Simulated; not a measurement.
# Cs2Ni2Sb6, r2SCANh: a self-consistent calculation at fixed positions

Program: an electronic-structure code (development build), plane waves with its own PAW datasets. The cell is a known structure type with other elements put in, at an estimated volume. It was generated, and needn't be a real material.

## Input

Lengths are in Å, energies in eV and positions fractional. Keys for the starting density, mixing and convergence are left out.

```yaml
crystal:
  lattice:
    - [7.396424, 0.0, 0.0]
    - [-3.698212, 6.405493, 0.0]
    - [0.0, 0.0, 6.130853]
  atoms:
    - { symbol: Cs, position: [0.3333, 0.6667, 0.75] }
    - { symbol: Cs, position: [0.6666, 0.3333, 0.25] }
    - { symbol: Ni, position: [0.0, 0.0, 0.0] }
    - { symbol: Ni, position: [0.0, 0.0, 0.5] }
    - { symbol: Sb, position: [0.15346, 0.30692, 0.25] }
    - { symbol: Sb, position: [0.84654, 0.15346, 0.75] }
    - { symbol: Sb, position: [0.69308, 0.84654, 0.25] }
    - { symbol: Sb, position: [0.84654, 0.69308, 0.75] }
    - { symbol: Sb, position: [0.15346, 0.84654, 0.25] }
    - { symbol: Sb, position: [0.30692, 0.15346, 0.75] }
kpoints:
  mp_grid: { grid: [2, 2, 2], shift: [0, 0, 0] }
magnetization:
  spin_polarized: false
scf:
  occupations: { method: fermi_dirac }
hamiltonian:
  pseudopotentials: { kind: paw }
  xc: r2scanh
basis:
  ecutwfc: 500
```

## Result

The hybrid ran on the mesh above. Its free energy and density were then corrected to a 3×3×3 mesh, by adding the change that an r2SCAN run showed between the two meshes.

- Free energy: -62055.7155 eV per cell, -6205.5716 eV per atom (its zero depends on the PAW datasets)
- Valence electrons: 144
- k-points at the start of the run: 6
- Spin: not polarised

Electrons near each atom are the smooth valence density's integral over a sphere (radii in Å: Cs 1.40, Ni 1.38, Sb 1.40). The spheres may overlap, only waves up to 11 Å⁻¹ are summed, and the values aren't ionic charges.

| Atom | Electrons |
|---|---|
| Cs 1 | 6.71 |
| Cs 2 | 6.71 |
| Ni 3 | 18.16 |
| Ni 4 | 18.16 |
| Sb 5 | 13.09 |
| Sb 6 | 13.09 |
| Sb 7 | 13.09 |
| Sb 8 | 13.09 |
| Sb 9 | 13.09 |
| Sb 10 | 13.09 |

Long-wave Fourier components of the smooth valence density, as its integral over the cell times exp(-iG·r), in electrons:

| h k l | d, Å | Re | Im |
|---|---|---|---|
| 0 1 0 | 6.405 | 47.5 | 0.00 |
| 1 0 0 | 6.405 | 47.5 | 0.00 |
| 1 -1 0 | 6.405 | 47.5 | 0.00 |
| 0 1 1 | 4.429 | 7.13 | 0.00 |
| 0 1 -1 | 4.429 | -7.13 | 0.00 |
| 1 0 1 | 4.429 | -7.14 | 0.00 |
| 1 0 -1 | 4.429 | 7.14 | 0.00 |
| 1 -1 1 | 4.429 | 7.14 | 0.00 |
| 1 -1 -1 | 4.429 | -7.14 | 0.00 |
| 1 1 0 | 3.698 | 18.7 | 0.00 |
| 1 -2 0 | 3.698 | 18.7 | 0.00 |
| 2 -1 0 | 3.698 | 18.7 | 0.01 |
| 0 2 0 | 3.203 | -2.24 | 0.00 |
| 2 0 0 | 3.203 | -2.23 | 0.00 |

This state isn't known to be the ground state.
